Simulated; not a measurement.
# NiV2Se4, LDA +U: a self-consistent calculation at fixed positions

Program: an electronic-structure code (development build), plane waves with its own PAW datasets. The cell is a slab in vacuum. It was generated, and needn't be a real material.

## Input

Lengths are in Å, energies in eV and positions fractional. Keys for the starting density, mixing and convergence are left out.

```yaml
crystal:
  lattice:
    - [3.469957, 0.0, 0.0]
    - [0.199112, 11.316908, 0.0]
    - [0.0, 0.0, 19.14255777]
  atoms:
    - { symbol: Ni, position: [0.930022, 0.00506, 0.44780264] }
    - { symbol: V, position: [0.788373, 0.739453, 0.4440368] }
    - { symbol: V, position: [0.987116, 0.262557, 0.4575966] }
    - { symbol: Se, position: [0.380233, 0.633238, 0.50156852] }
    - { symbol: Se, position: [0.908301, 0.375318, 0.55596321] }
    - { symbol: Se, position: [0.386232, 0.10104, 0.51178787] }
    - { symbol: Se, position: [0.932018, 0.884372, 0.55166138] }
kpoints:
  mp_grid: { grid: [5, 2, 1], shift: [0.0, 0.0, 0.0] }
magnetization:
  spin_polarized: false
scf:
  occupations: { method: gaussian, width: 0.036 }
  lower_state_search: "off"
hamiltonian:
  pseudopotentials: { kind: paw }
  xc: lda
  hubbard:
    projectors: all-electron-ortho-atomic
    sites:
      - { species: Ni, l: d, u_eff: 3.74 }
      - { species: V, l: d, u_eff: 6.67 }
efield:
  axis: 3
  dipole_correction: true
basis:
  ecutwfc: 420
```

## Result

- Free energy: -33007.9703 eV per cell, -4715.4243 eV per atom (its zero depends on the PAW datasets)
- Energy extrapolated to zero smearing: -33007.9666 eV per cell
- Valence electrons: 108
- k-points at the start of the run: 6
- Spin: not polarised

Electrons near each atom are the smooth valence density's integral over a sphere (radii in Å: Ni 1.38, V 1.40, Se 1.40). The spheres may overlap, only waves up to 11 Å⁻¹ are summed, and the values aren't ionic charges.

| Atom | Electrons |
|---|---|
| Ni 1 | 17.58 |
| V 2 | 12.02 |
| V 3 | 11.90 |
| Se 4 | 15.08 |
| Se 5 | 14.85 |
| Se 6 | 14.97 |
| Se 7 | 14.77 |

Eigenvalues of the Hubbard occupation matrices (for one spin):

- Ni 1 3d: 0.80 0.86 0.93 0.96 0.97
- V 2 3d: 0.03 0.08 0.22 0.55 0.95
- V 3 3d: 0.03 0.07 0.10 0.72 0.92

Long-wave Fourier components of the smooth valence density, as its integral over the cell times exp(-iG·r), in electrons:

| h k l | d, Å | Re | Im |
|---|---|---|---|
| 0 0 1 | 19.143 | -103 | -1.59 |
| 0 1 0 | 11.317 | 18.4 | 1.11 |
| 0 1 1 | 9.742 | -15.6 | -5.40 |
| 0 1 -1 | 9.742 | -19.3 | 3.44 |
| 0 0 2 | 9.571 | 88.2 | 2.96 |
| 0 1 2 | 7.308 | 11.5 | 8.66 |
| 0 1 -2 | 7.308 | 18.0 | -7.40 |
| 0 0 3 | 6.381 | -67.1 | -3.95 |
| 0 2 0 | 5.659 | -1.00 | -0.20 |
| 0 1 3 | 5.558 | -6.87 | -10.4 |
| 0 1 -3 | 5.558 | -14.4 | 10.1 |
| 0 2 1 | 5.426 | -7.66 | 3.68 |
| 0 2 -1 | 5.426 | 9.42 | -0.36 |
| 0 2 2 | 4.871 | 15.0 | -9.38 |

A later search on this cell and these settings reached a lower state, so the state above isn't the ground state.
